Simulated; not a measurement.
# Si2Ru2Sm2, PBE +U: a self-consistent calculation at fixed positions

Program: an electronic-structure code (development build), plane waves with its own PAW datasets. The cell is strained, with displaced atoms. It was generated, and needn't be a real material.

## Input

Lengths are in Å, energies in eV and positions fractional. Keys for the starting density, mixing and convergence are left out.

```yaml
crystal:
  lattice:
    - [4.286654, -0.014815, -0.007231]
    - [-0.014815, 4.347973, 0.013313]
    - [-0.011558, 0.02128, 6.804198]
  atoms:
    - { symbol: Si, position: [0.246712, 0.240569, 0.170394] }
    - { symbol: Si, position: [0.735729, 0.751637, 0.800181] }
    - { symbol: Ru, position: [0.741578, 0.227015, 0.992581], spin: 2.0 }
    - { symbol: Ru, position: [0.230253, 0.729175, 0.000409], spin: 2.0 }
    - { symbol: Sm, position: [0.267452, 0.261391, 0.681184], spin: 5.0 }
    - { symbol: Sm, position: [0.769362, 0.725322, 0.311061], spin: 5.0 }
kpoints:
  mp_grid: { grid: [4, 4, 3], shift: [0.5, 0.5, 0.0] }
magnetization:
  spin_polarized: true
scf:
  occupations: { method: gaussian, width: 0.1402 }
hamiltonian:
  pseudopotentials: { kind: paw }
  xc: pbe
  hubbard:
    projectors: all-electron-ortho-atomic
    sites: [{ species: Sm, l: f, u: 5.96, j: 0.66 }]
basis:
  ecutwfc: 420
```

## Result

- Free energy: -29520.2458 eV per cell, -4920.0410 eV per atom (its zero depends on the PAW datasets)
- Energy extrapolated to zero smearing: -29520.2286 eV per cell
- Valence electrons: 72
- k-points at the start of the run: 24
- Spin: collinear
- Total spin moment of the cell: about 12.1 μB

Electrons near each atom are the smooth valence density's integral over a sphere (radii in Å: Si 1.40, Ru 1.40, Sm 1.40). The spheres may overlap, only waves up to 11 Å⁻¹ are summed, and the values aren't ionic charges. The spin moments are the program's own, from other spheres that don't overlap.

| Atom | Electrons | Spin moment, μB |
|---|---|---|
| Si 1 | 3.67 | -0.01 |
| Si 2 | 3.52 | -0.01 |
| Ru 3 | 15.31 | -0.08 |
| Ru 4 | 15.31 | -0.08 |
| Sm 5 | 13.90 | 5.80 |
| Sm 6 | 13.89 | 5.79 |

Long-wave Fourier components of the smooth valence density, as its integral over the cell times exp(-iG·r), in electrons:

| h k l | d, Å | Re | Im |
|---|---|---|---|
| 0 0 1 | 6.804 | 20.4 | 0.61 |
| 0 1 0 | 4.348 | -2.30 | -0.08 |
| 1 0 0 | 4.287 | 0.86 | 0.06 |
| 0 1 1 | 3.674 | 17.5 | 1.06 |
| 0 1 -1 | 3.654 | -15.2 | -0.58 |
| 1 0 -1 | 3.632 | -14.4 | 2.66 |
| 1 0 1 | 3.621 | 16.0 | -2.20 |
| 0 0 2 | 3.402 | 5.78 | -0.13 |
| 1 -1 0 | 3.063 | 0.34 | -1.73 |
| 1 1 0 | 3.042 | -1.01 | 5.55 |
| 1 -1 -1 | 2.800 | -21.9 | 2.08 |
| 1 -1 1 | 2.786 | -25.7 | 1.64 |
| 1 1 1 | 2.779 | 21.7 | 4.12 |
| 1 1 -1 | 2.775 | 25.0 | 2.90 |

This state isn't known to be the ground state. An open f shell has many self-consistent states, and a run often ends in a higher one.
